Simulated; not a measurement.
# P8Cd4, r2SCAN: a self-consistent calculation at fixed positions

Program: an electronic-structure code (development build), plane waves with its own PAW datasets. The cell is a crystal's, with a point defect. It was generated, and needn't be a real material.

## Input

Lengths are in Å, energies in eV and positions fractional. Keys for the starting density, mixing and convergence are left out.

```yaml
crystal:
  lattice:
    - [9.614262, -0.070792, 0.111382]
    - [-0.038671, 5.119641, 0.109429]
    - [0.058177, 0.104633, 5.076672]
  atoms:
    - { symbol: P, position: [0.984577, 0.287866, 0.927865] }
    - { symbol: P, position: [0.009244, 0.728366, 0.428154] }
    - { symbol: P, position: [0.506017, 0.77124, 0.426593] }
    - { symbol: P, position: [0.492968, 0.232105, 0.939682] }
    - { symbol: P, position: [0.121828, 0.459632, 0.574898] }
    - { symbol: Cd, position: [0.870288, 0.557449, 0.074895] }
    - { symbol: P, position: [0.372935, 0.944842, 0.09104] }
    - { symbol: P, position: [0.616662, 0.067973, 0.584507] }
    - { symbol: Cd, position: [0.161007, 0.112718, 0.254758] }
    - { symbol: Cd, position: [0.859282, 0.900172, 0.742557] }
    - { symbol: P, position: [0.342554, 0.595966, 0.744526] }
    - { symbol: Cd, position: [0.660377, 0.413888, 0.268041] }
kpoints:
  mp_grid: { grid: [2, 4, 4], shift: [0.0, 0.0, 0.5] }
magnetization:
  spin_polarized: false
scf:
  occupations: { method: fermi_dirac }
  lower_state_search: "off"
hamiltonian:
  pseudopotentials: { kind: paw }
  xc: r2scan
basis:
  ecutwfc: 500
```

## Result

- Free energy: -39138.3997 eV per cell, -3261.5333 eV per atom (its zero depends on the PAW datasets)
- Energy extrapolated to zero smearing: -39138.3124 eV per cell
- Valence electrons: 120
- k-points at the start of the run: 16
- Spin: not polarised

Electrons near each atom are the smooth valence density's integral over a sphere (radii in Å: P 1.39, Cd 1.40). The spheres may overlap, only waves up to 11 Å⁻¹ are summed, and the values aren't ionic charges.

| Atom | Electrons |
|---|---|
| P 1 | 5.48 |
| P 2 | 5.23 |
| P 3 | 4.87 |
| P 4 | 4.88 |
| P 5 | 5.06 |
| Cd 6 | 19.73 |
| P 7 | 4.98 |
| P 8 | 4.92 |
| Cd 9 | 18.99 |
| Cd 10 | 19.07 |
| P 11 | 4.33 |
| Cd 12 | 19.17 |

Long-wave Fourier components of the smooth valence density, as the integral over the cell of the density times exp(-iG·r), in electrons:

| h k l | d, Å | Re | Im |
|---|---|---|---|
| 1 0 0 | 9.611 | 19.5 | 21.7 |
| 0 1 0 | 5.116 | -4.06 | -2.98 |
| 0 0 1 | 5.072 | 8.91 | -20.1 |
| 2 0 0 | 4.806 | -6.49 | 2.91 |
| 1 -1 0 | 4.546 | 16.0 | -27.3 |
| 1 0 1 | 4.530 | 2.18 | 12.4 |
| 1 1 0 | 4.487 | -5.77 | -11.7 |
| 1 0 -1 | 4.443 | 14.5 | 2.62 |
| 0 1 1 | 3.680 | -30.1 | 15.4 |
| 2 -1 0 | 3.530 | 31.2 | -5.06 |
| 2 0 1 | 3.530 | -33.6 | 30.9 |
| 0 1 -1 | 3.528 | 9.74 | -17.6 |
| 2 1 0 | 3.476 | -31.9 | 4.63 |
| 2 0 -1 | 3.448 | 33.2 | 11.7 |

This state isn't known to be the ground state.
